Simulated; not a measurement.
# Al4O6, a composed functional: a self-consistent calculation at fixed positions

Program: an electronic-structure code (development build), plane waves with its own PAW datasets. The cell matches entry 1010951 of the Crystallography Open Database, at 1.014 times its volume per atom.

## Input

Lengths are in Å, energies in eV and positions fractional. Keys for the starting density, mixing and convergence are left out.

```yaml
crystal:
  lattice:
    - [2.217408, -4.235204, 0.0]
    - [0.0, 2.698079, -3.946419]
    - [2.935874, 4.235204, 0.0]
  atoms:
    - { symbol: Al, position: [0.35, 0.65, 0.05] }
    - { symbol: Al, position: [0.15, 0.85, 0.45] }
    - { symbol: Al, position: [0.65, 0.35, 0.95] }
    - { symbol: Al, position: [0.85, 0.15, 0.55] }
    - { symbol: O, position: [0.95, 0.75, 0.75] }
    - { symbol: O, position: [0.25, 0.45, 0.75] }
    - { symbol: O, position: [0.55, 0.05, 0.75] }
    - { symbol: O, position: [0.05, 0.25, 0.25] }
    - { symbol: O, position: [0.75, 0.55, 0.25] }
    - { symbol: O, position: [0.45, 0.95, 0.25] }
kpoints:
  mp_grid: { grid: [5, 5, 4], shift: [0.5, 0.5, 0.5] }
magnetization:
  spin_polarized: false
scf:
  occupations: { method: fermi_dirac }
  lower_state_search: "off"
hamiltonian:
  pseudopotentials: { kind: paw }
  xc: { exchange: rpw86, correlation: none }
basis:
  ecutwfc: 420
```

## Result

- Free energy: -5546.3145 eV per cell, -554.6315 eV per atom (its zero depends on the PAW datasets)
- Energy extrapolated to zero smearing: -5546.3145 eV per cell
- Valence electrons: 48
- k-points at the start of the run: 30
- Spin: not polarised

Electrons near each atom are the smooth valence density's integral over a sphere (radii in Å: Al 1.40, O 0.95). The spheres may overlap, only waves up to 11 Å⁻¹ are summed, and the values aren't ionic charges.

| Atom | Electrons |
|---|---|
| Al 1 | 3.80 |
| Al 2 | 3.80 |
| Al 3 | 3.80 |
| Al 4 | 3.80 |
| O 5 | 5.95 |
| O 6 | 5.95 |
| O 7 | 5.95 |
| O 8 | 5.95 |
| O 9 | 5.95 |
| O 10 | 5.95 |

Long-wave Fourier components of the smooth valence density, as its integral over the cell times exp(-iG·r), in electrons:

| h k l | d, Å | Re | Im |
|---|---|---|---|
| 0 1 1 | 3.496 | -4.71 | 0.00 |
| 1 -1 0 | 3.496 | -4.71 | 0.00 |
| 1 0 -1 | 3.496 | -4.71 | 0.00 |
| 1 -1 -2 | 2.563 | 2.58 | 0.00 |
| 1 0 1 | 2.563 | 2.58 | 0.00 |
| 0 1 -1 | 2.563 | 2.58 | 0.00 |
| 2 -1 -1 | 2.390 | -10.6 | 0.00 |
| 1 1 0 | 2.390 | -10.6 | 0.00 |
| 1 -2 -1 | 2.390 | -10.6 | 0.00 |
| 0 0 2 | 2.176 | -20.8 | 0.00 |
| 1 1 1 | 2.095 | -16.6 | 0.00 |
| 1 -2 -2 | 2.095 | 16.6 | 0.00 |
| 2 -1 0 | 2.095 | 16.6 | 0.00 |
| 2 -1 -2 | 2.095 | -16.6 | 0.00 |

This state isn't known to be the ground state.
